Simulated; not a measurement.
# HfLi2F6, a composed functional: a self-consistent calculation at fixed positions

Program: an electronic-structure code (development build), plane waves with its own PAW datasets. The cell matches entry 4331655 of the Crystallography Open Database, at 0.977 times its volume per atom.

## Input

Lengths are in Å, energies in eV and positions fractional. Keys for the starting density, mixing and convergence are left out.

```yaml
crystal:
  lattice:
    - [2.468521, 4.275601, 0.0]
    - [-2.468521, 4.275601, 0.0]
    - [0.0, 0.0, 4.609646]
  atoms:
    - { symbol: Hf, position: [0.0, 0.0, 0.0] }
    - { symbol: Li, position: [0.3333, 0.3334, 0.5] }
    - { symbol: Li, position: [0.6667, 0.6666, 0.5] }
    - { symbol: F, position: [0.0, 0.3278, 0.2554] }
    - { symbol: F, position: [0.6722, 0.0, 0.2554] }
    - { symbol: F, position: [0.3278, 0.6722, 0.2554] }
    - { symbol: F, position: [0.6722, 0.3278, 0.7446] }
    - { symbol: F, position: [0.3278, 0.0, 0.7446] }
    - { symbol: F, position: [0.0, 0.6722, 0.7446] }
kpoints:
  mp_grid: { grid: [3, 3, 2], shift: [0, 0, 0] }
magnetization:
  spin_polarized: false
scf:
  occupations: { method: fermi_dirac }
hamiltonian:
  pseudopotentials: { kind: paw }
  xc:
    exchange: hjs_pbesol
    correlation: pbesol
    exx: { coeff: 0.302, omega: 0.198 }
basis:
  ecutwfc: 420
```

## Result

The hybrid ran on the mesh above. Its free energy and density were then corrected to a 4×4×4 mesh, by adding the change that a PBEsol run showed between the two meshes.

- Free energy: -20878.2948 eV per cell, -2319.8105 eV per atom (its zero depends on the PAW datasets)
- Valence electrons: 74
- k-points at the start of the run: 8
- Spin: not polarised

Electrons near each atom are the smooth valence density's integral over a sphere (radii in Å: Hf 1.40, Li 1.40, F 0.96). The spheres may overlap, only waves up to 11 Å⁻¹ are summed, and the values aren't ionic charges.

| Atom | Electrons |
|---|---|
| Hf 1 | 24.44 |
| Li 2 | 3.54 |
| Li 3 | 3.54 |
| F 4 | 6.80 |
| F 5 | 6.80 |
| F 6 | 6.80 |
| F 7 | 6.80 |
| F 8 | 6.80 |
| F 9 | 6.80 |

Long-wave Fourier components of the smooth valence density, as its integral over the cell times exp(-iG·r), in electrons:

| h k l | d, Å | Re | Im |
|---|---|---|---|
| 0 0 1 | 4.610 | 15.3 | 0.00 |
| 0 1 0 | 4.276 | 19.1 | 0.00 |
| 1 1 0 | 4.276 | 19.1 | 0.00 |
| 1 0 0 | 4.276 | 19.1 | 0.00 |
| 0 1 1 | 3.135 | 19.6 | 0.00 |
| 0 1 -1 | 3.135 | 19.6 | 0.00 |
| 1 1 1 | 3.135 | 19.6 | 0.00 |
| 1 1 -1 | 3.135 | 19.6 | 0.00 |
| 1 0 1 | 3.135 | 19.6 | 0.00 |
| 1 0 -1 | 3.135 | 19.6 | 0.00 |
| 1 2 0 | 2.469 | 3.78 | 0.00 |
| 1 -1 0 | 2.469 | 3.78 | 0.00 |
| 2 1 0 | 2.469 | 3.78 | 0.00 |
| 0 0 2 | 2.305 | -10.3 | 0.00 |

This state isn't known to be the ground state.
